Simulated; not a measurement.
# KZn4As3, PBE: a self-consistent calculation at fixed positions

Program: an electronic-structure code (development build), plane waves with its own PAW datasets. The cell is a known structure type with other elements put in, at an estimated volume. It was generated, and needn't be a real material.

## Input

Lengths are in Å, energies in eV and positions fractional. Keys for the starting density, mixing and convergence are left out.

```yaml
crystal:
  lattice:
    - [4.193577, 0.0, 0.0]
    - [-2.096788, 3.631745, 0.0]
    - [0.0, -2.42116, 11.812039]
  atoms:
    - { symbol: K, position: [0.5, 0.0, 0.5] }
    - { symbol: Zn, position: [0.30324, 0.60648, 0.90972] }
    - { symbol: Zn, position: [0.69676, 0.39352, 0.09028] }
    - { symbol: Zn, position: [0.08656, 0.17312, 0.25968] }
    - { symbol: Zn, position: [0.91344, 0.82688, 0.74032] }
    - { symbol: As, position: [0.23407, 0.46814, 0.70221] }
    - { symbol: As, position: [0.76593, 0.53186, 0.29779] }
    - { symbol: As, position: [0.0, 0.0, 0.0] }
kpoints:
  mp_grid: { grid: [5, 5, 2], shift: [0.0, 0.5, 0.0] }
magnetization:
  spin_polarized: false
scf:
  occupations: { method: methfessel_paxton, width: 0.1507 }
  lower_state_search: "off"
hamiltonian:
  pseudopotentials: { kind: paw }
  xc: pbe
basis:
  ecutwfc: 420
```

## Result

- Free energy: -29384.6457 eV per cell, -3673.0807 eV per atom (its zero depends on the PAW datasets)
- Energy extrapolated to zero smearing: -29384.6462 eV per cell
- Valence electrons: 102
- k-points at the start of the run: 18
- Spin: not polarised

Electrons near each atom are the smooth valence density's integral over a sphere (radii in Å: K 1.40, Zn 1.40, As 1.40). The spheres may overlap, only waves up to 11 Å⁻¹ are summed, and the values aren't ionic charges.

| Atom | Electrons |
|---|---|
| K 1 | 7.83 |
| Zn 2 | 11.22 |
| Zn 3 | 11.22 |
| Zn 4 | 11.30 |
| Zn 5 | 11.30 |
| As 6 | 14.25 |
| As 7 | 14.25 |
| As 8 | 14.14 |

Long-wave Fourier components of the smooth valence density, as its integral over the cell times exp(-iG·r), in electrons:

| h k l | d, Å | Re | Im |
|---|---|---|---|
| 0 0 1 | 11.812 | 15.6 | 0.00 |
| 0 0 2 | 5.906 | -13.7 | 0.00 |
| 0 0 3 | 3.937 | 25.1 | 0.00 |
| 0 1 -1 | 3.613 | 17.4 | 0.00 |
| 1 -1 0 | 3.613 | 17.4 | 0.00 |
| 1 0 0 | 3.613 | 17.4 | 0.00 |
| 0 1 0 | 3.558 | -10.8 | 0.00 |
| 1 -1 1 | 3.558 | -10.8 | 0.00 |
| 1 0 -1 | 3.558 | -10.8 | 0.00 |
| 0 1 -2 | 3.360 | 30.3 | 0.00 |
| 1 -1 -1 | 3.360 | 30.3 | 0.00 |
| 1 0 1 | 3.360 | 30.3 | 0.00 |
| 0 1 1 | 3.232 | -18.0 | 0.00 |
| 1 0 -2 | 3.232 | -18.0 | 0.00 |

This state isn't known to be the ground state.
